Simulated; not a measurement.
# Ba3In2Cl2O5, a composed functional: a self-consistent calculation at fixed positions

Program: an electronic-structure code (development build), plane waves with its own PAW datasets. The cell is a slab in vacuum. It was generated, and needn't be a real material.

## Input

Lengths are in Å, energies in eV and positions fractional. Keys for the starting density, mixing and convergence are left out.

```yaml
crystal:
  lattice:
    - [12.628073, 0.0, 0.0]
    - [-0.063467, 5.97514, 0.0]
    - [0.0, 0.0, 19.28196643]
  atoms:
    - { symbol: Ba, position: [0.026189, 0.264576, 0.4993354] }
    - { symbol: Ba, position: [0.327619, 0.252277, 0.4506677] }
    - { symbol: Ba, position: [0.723458, 0.256674, 0.5452141] }
    - { symbol: In, position: [0.874425, 0.751728, 0.51806097] }
    - { symbol: In, position: [0.184008, 0.767608, 0.47702469] }
    - { symbol: Cl, position: [0.646537, 0.752024, 0.55917359] }
    - { symbol: Cl, position: [0.417134, 0.752175, 0.44082641] }
    - { symbol: O, position: [0.82449, 0.496782, 0.45686203] }
    - { symbol: O, position: [0.827194, 0.004998, 0.45371661] }
    - { symbol: O, position: [0.2364, 0.008157, 0.54527151] }
    - { symbol: O, position: [0.231143, 0.506697, 0.545756] }
    - { symbol: O, position: [0.026741, 0.75417, 0.49694825] }
kpoints:
  mp_grid: { grid: [2, 3, 1], shift: [0.0, 0.0, 0.0] }
magnetization:
  spin_polarized: false
scf:
  occupations: { method: fermi_dirac, width: 0.1475 }
  lower_state_search: "off"
hamiltonian:
  pseudopotentials: { kind: paw }
  xc: { exchange: b88, correlation: lyp }
efield:
  axis: 3
  dipole_correction: true
basis:
  ecutwfc: 420
```

## Result

- Free energy: -34152.1691 eV per cell, -2846.0141 eV per atom (its zero depends on the PAW datasets)
- Energy extrapolated to zero smearing: -34151.9632 eV per cell
- Valence electrons: 100
- k-points at the start of the run: 4
- Spin: not polarised

Electrons near each atom are the smooth valence density's integral over a sphere (radii in Å: Ba 1.40, In 1.40, Cl 1.28, O 0.95). The spheres may overlap, only waves up to 11 Å⁻¹ are summed, and the values aren't ionic charges.

| Atom | Electrons |
|---|---|
| Ba 1 | 7.29 |
| Ba 2 | 7.35 |
| Ba 3 | 7.35 |
| In 4 | 11.84 |
| In 5 | 11.69 |
| Cl 6 | 6.17 |
| Cl 7 | 6.16 |
| O 8 | 5.52 |
| O 9 | 5.49 |
| O 10 | 5.48 |
| O 11 | 5.44 |
| O 12 | 5.68 |

Long-wave Fourier components of the smooth valence density, as its integral over the cell times exp(-iG·r), in electrons:

| h k l | d, Å | Re | Im |
|---|---|---|---|
| 0 0 1 | 19.282 | -95.3 | -0.73 |
| 1 0 0 | 12.627 | 19.5 | -3.35 |
| 1 0 1 | 10.564 | -23.6 | 3.64 |
| 1 0 -1 | 10.564 | -16.1 | 2.98 |
| 0 0 2 | 9.641 | 82.3 | 1.31 |
| 1 0 2 | 7.663 | 27.1 | -3.64 |
| 1 0 -2 | 7.663 | 14.3 | -2.70 |
| 0 0 3 | 6.427 | -64.0 | -1.65 |
| 2 0 0 | 6.314 | -23.3 | 8.94 |
| 2 0 1 | 6.000 | 29.3 | -11.3 |
| 2 0 -1 | 6.000 | 14.3 | -5.56 |
| 0 1 0 | 5.975 | 0.60 | 18.6 |
| 1 0 3 | 5.728 | -28.8 | 3.26 |
| 1 0 -3 | 5.728 | -14.3 | 2.59 |

This state isn't known to be the ground state.
